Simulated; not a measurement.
# Ca2Au4Ge4, a composed functional: a self-consistent calculation at fixed positions

Program: an electronic-structure code (development build), plane waves with its own PAW datasets. The cell is strained, with displaced atoms. It was generated, and needn't be a real material.

## Input

Lengths are in Å, energies in eV and positions fractional. Keys for the starting density, mixing and convergence are left out.

```yaml
crystal:
  lattice:
    - [-2.215716, 2.096057, 4.928658]
    - [4.340322, -0.05657, -0.014957]
    - [2.102576, 6.451562, -5.048406]
  atoms:
    - { symbol: Ca, position: [0.962593, 0.977274, 0.983587] }
    - { symbol: Ca, position: [0.441803, 0.952971, 0.492777] }
    - { symbol: Au, position: [0.1199, 0.323387, 0.629933] }
    - { symbol: Au, position: [0.678522, 0.301705, 0.121834] }
    - { symbol: Au, position: [0.423987, 0.791184, 0.866152] }
    - { symbol: Au, position: [0.879185, 0.748217, 0.398102] }
    - { symbol: Ge, position: [0.052784, 0.338898, 0.289792] }
    - { symbol: Ge, position: [0.537731, 0.352343, 0.795345] }
    - { symbol: Ge, position: [0.47526, 0.642106, 0.22194] }
    - { symbol: Ge, position: [0.913123, 0.580819, 0.678134] }
kpoints:
  mp_grid: { grid: [4, 5, 3], shift: [0.5, 0.0, 0.5] }
magnetization:
  spin_polarized: false
scf:
  occupations: { method: methfessel_paxton, width: 0.0102 }
  lower_state_search: "off"
hamiltonian:
  pseudopotentials: { kind: paw }
  xc: { exchange: rpw86, correlation: pbe }
basis:
  ecutwfc: 420
```

## Result

- Free energy: -73890.2361 eV per cell, -7389.0236 eV per atom (its zero depends on the PAW datasets)
- Energy extrapolated to zero smearing: -73890.2361 eV per cell
- Valence electrons: 152
- k-points at the start of the run: 30
- Spin: not polarised

Electrons near each atom are the smooth valence density's integral over a sphere (radii in Å: Ca 1.40, Au 1.40, Ge 1.40). The spheres may overlap, only waves up to 11 Å⁻¹ are summed, and the values aren't ionic charges.

| Atom | Electrons |
|---|---|
| Ca 1 | 8.55 |
| Ca 2 | 8.59 |
| Au 3 | 18.38 |
| Au 4 | 18.27 |
| Au 5 | 18.15 |
| Au 6 | 18.34 |
| Ge 7 | 13.68 |
| Ge 8 | 13.72 |
| Ge 9 | 13.33 |
| Ge 10 | 13.88 |

Long-wave Fourier components of the smooth valence density, as its integral over the cell times exp(-iG·r), in electrons:

| h k l | d, Å | Re | Im |
|---|---|---|---|
| 0 0 1 | 7.925 | -4.76 | 2.52 |
| 1 0 0 | 5.153 | 0.44 | 9.44 |
| 1 0 -1 | 4.950 | -44.4 | 11.7 |
| 1 -1 -1 | 3.985 | -12.9 | 5.98 |
| 0 1 0 | 3.963 | -23.2 | 0.56 |
| 0 0 2 | 3.963 | -20.7 | 0.16 |
| 1 0 1 | 3.882 | -13.4 | 2.63 |
| 1 -1 0 | 3.832 | -3.99 | 4.49 |
| 0 1 1 | 3.745 | 7.41 | -5.86 |
| 1 0 -2 | 3.632 | 3.36 | 12.7 |
| 0 1 -1 | 3.373 | 4.68 | -4.03 |
| 1 -1 -2 | 3.339 | 0.55 | -17.6 |
| 1 -1 1 | 3.085 | 3.49 | -4.59 |
| 0 1 2 | 3.005 | 0.98 | 25.2 |

This state isn't known to be the ground state.
